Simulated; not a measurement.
# Cd2Cr4O8, r2SCAN: a self-consistent calculation at fixed positions

Program: an electronic-structure code (development build), plane waves with its own PAW datasets. The cell is strained, with displaced atoms. It was generated, and needn't be a real material.

## Input

Lengths are in Å, energies in eV and positions fractional. Keys for the starting density, mixing and convergence are left out.

```yaml
crystal:
  lattice:
    - [-0.060493, 4.286078, 4.20917]
    - [4.445852, -0.024617, 4.173294]
    - [4.4486, 4.25295, -0.027365]
  atoms:
    - { symbol: Cd, position: [0.988352, 0.989837, 0.017656] }
    - { symbol: Cd, position: [0.250052, 0.245108, 0.242704] }
    - { symbol: Cr, position: [0.615099, 0.610416, 0.644976] }
    - { symbol: Cr, position: [0.118298, 0.623805, 0.637681] }
    - { symbol: Cr, position: [0.623587, 0.632219, 0.119555] }
    - { symbol: Cr, position: [0.625285, 0.122047, 0.617052] }
    - { symbol: O, position: [0.385288, 0.370157, 0.392262] }
    - { symbol: O, position: [0.440534, 0.871223, 0.84219] }
    - { symbol: O, position: [0.406012, 0.385732, 0.834156] }
    - { symbol: O, position: [0.867038, 0.420992, 0.871577] }
    - { symbol: O, position: [0.833641, 0.386489, 0.381119] }
    - { symbol: O, position: [0.870401, 0.873722, 0.849372] }
    - { symbol: O, position: [0.394291, 0.832055, 0.376758] }
    - { symbol: O, position: [0.860036, 0.862199, 0.417825] }
kpoints:
  mp_grid: { grid: [4, 4, 4], shift: [0.0, 0.5, 0.0] }
magnetization:
  spin_polarized: false
scf:
  occupations: { method: fermi_dirac }
  lower_state_search: "off"
hamiltonian:
  pseudopotentials: { kind: paw }
  xc: r2scan
basis:
  ecutwfc: 500
```

## Result

- Free energy: -34613.9926 eV per cell, -2472.4280 eV per atom (its zero depends on the PAW datasets)
- Energy extrapolated to zero smearing: -34613.6524 eV per cell
- Valence electrons: 144
- k-points at the start of the run: 32
- Spin: not polarised

Electrons near each atom are the smooth valence density's integral over a sphere (radii in Å: Cd 1.40, Cr 1.40, O 0.95). The spheres may overlap, only waves up to 11 Å⁻¹ are summed, and the values aren't ionic charges.

| Atom | Electrons |
|---|---|
| Cd 1 | 19.04 |
| Cd 2 | 19.13 |
| Cr 3 | 13.83 |
| Cr 4 | 13.68 |
| Cr 5 | 13.72 |
| Cr 6 | 14.03 |
| O 7 | 5.71 |
| O 8 | 5.76 |
| O 9 | 5.78 |
| O 10 | 5.74 |
| O 11 | 5.72 |
| O 12 | 5.75 |
| O 13 | 5.72 |
| O 14 | 5.75 |

Long-wave Fourier components of the smooth valence density, as the integral over the cell of the density times exp(-iG·r), in electrons:

| h k l | d, Å | Re | Im |
|---|---|---|---|
| 1 0 0 | 5.033 | -4.29 | 5.61 |
| 0 0 1 | 4.984 | -1.56 | 3.21 |
| 0 1 0 | 4.978 | -2.37 | 3.40 |
| 1 1 1 | 4.943 | -5.20 | -3.49 |
| 0 1 1 | 4.477 | -2.98 | -1.71 |
| 1 0 1 | 4.282 | -0.51 | -1.17 |
| 1 1 0 | 4.205 | -0.63 | 2.24 |
| 1 -1 0 | 3.115 | 28.8 | -0.40 |
| 1 0 -1 | 3.087 | 28.8 | 3.16 |
| 1 1 2 | 3.074 | 27.8 | 1.52 |
| 1 2 1 | 3.043 | 28.1 | -0.70 |
| 2 1 1 | 3.003 | 28.0 | 1.12 |
| 0 1 -1 | 2.997 | 27.2 | 4.96 |
| 1 -1 -1 | 2.694 | 24.4 | 24.2 |

This state isn't known to be the ground state. Spin polarisation was switched off, and a magnetic state may lie much lower.
